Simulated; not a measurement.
# Te4Sb2Ag2, r2SCAN: a self-consistent calculation at fixed positions

Program: an electronic-structure code (development build), plane waves with its own PAW datasets. The cell is a known structure type with other elements put in, at an estimated volume, with no exact symmetry. It was generated, and needn't be a real material.

## Input

Lengths are in Å, energies in eV and positions fractional. Keys for the starting density, mixing and convergence are left out.

```yaml
crystal:
  lattice:
    - [8.47374019, -0.07306512, 0.00483646]
    - [-0.03653256, 4.27189698, 0.02250007]
    - [0.00341983, 0.03182086, 6.4067991]
  atoms:
    - { symbol: Te, position: [0.989699, 0.931502, 0.96608] }
    - { symbol: Te, position: [0.507184, 0.0451, 0.984539] }
    - { symbol: Te, position: [0.250452, 0.499036, 0.498422] }
    - { symbol: Te, position: [0.769138, 0.414587, 0.537641] }
    - { symbol: Sb, position: [0.013974, 0.054563, 0.530905] }
    - { symbol: Sb, position: [0.468494, 0.03365, 0.477602] }
    - { symbol: Ag, position: [0.212782, 0.473791, 0.983238] }
    - { symbol: Ag, position: [0.741367, 0.455077, 0.965543] }
kpoints:
  mp_grid: { grid: [2, 4, 3], shift: [0.5, 0.5, 0.0] }
magnetization:
  spin_polarized: false
scf:
  occupations: { method: fermi_dirac }
  lower_state_search: "off"
hamiltonian:
  pseudopotentials: { kind: paw }
  xc: r2scan
basis:
  ecutwfc: 500
```

## Result

- Free energy: -56184.3914 eV per cell, -7023.0489 eV per atom (its zero depends on the PAW datasets)
- Energy extrapolated to zero smearing: -56184.3395 eV per cell
- Valence electrons: 132
- k-points at the start of the run: 12
- Spin: not polarised

Electrons near each atom are the smooth valence density's integral over a sphere (radii in Å: Te 1.40, Sb 1.40, Ag 1.40). The spheres may overlap, only waves up to 11 Å⁻¹ are summed, and the values aren't ionic charges.

| Atom | Electrons |
|---|---|
| Te 1 | 14.13 |
| Te 2 | 14.07 |
| Te 3 | 14.20 |
| Te 4 | 14.18 |
| Sb 5 | 13.13 |
| Sb 6 | 12.98 |
| Ag 7 | 17.95 |
| Ag 8 | 18.05 |

Long-wave Fourier components of the smooth valence density, as the integral over the cell of the density times exp(-iG·r), in electrons:

| h k l | d, Å | Re | Im |
|---|---|---|---|
| 1 0 0 | 8.473 | 5.10 | -1.90 |
| 0 0 1 | 6.407 | 8.57 | 13.6 |
| 1 0 1 | 5.113 | -4.30 | 11.3 |
| 1 0 -1 | 5.107 | 6.37 | -0.72 |
| 0 1 0 | 4.271 | -8.36 | -17.3 |
| 2 0 0 | 4.236 | -7.50 | -2.86 |
| 1 -1 0 | 3.841 | -11.0 | -5.52 |
| 1 1 0 | 3.788 | 1.97 | 5.35 |
| 0 1 1 | 3.571 | -4.42 | 3.10 |
| 0 1 -1 | 3.537 | -8.59 | 8.88 |
| 2 0 1 | 3.536 | -2.05 | -14.8 |
| 2 0 -1 | 3.532 | -4.14 | -9.28 |
| 1 -1 -1 | 3.307 | -2.33 | -8.13 |
| 1 -1 1 | 3.282 | 4.45 | -4.44 |

This state isn't known to be the ground state.
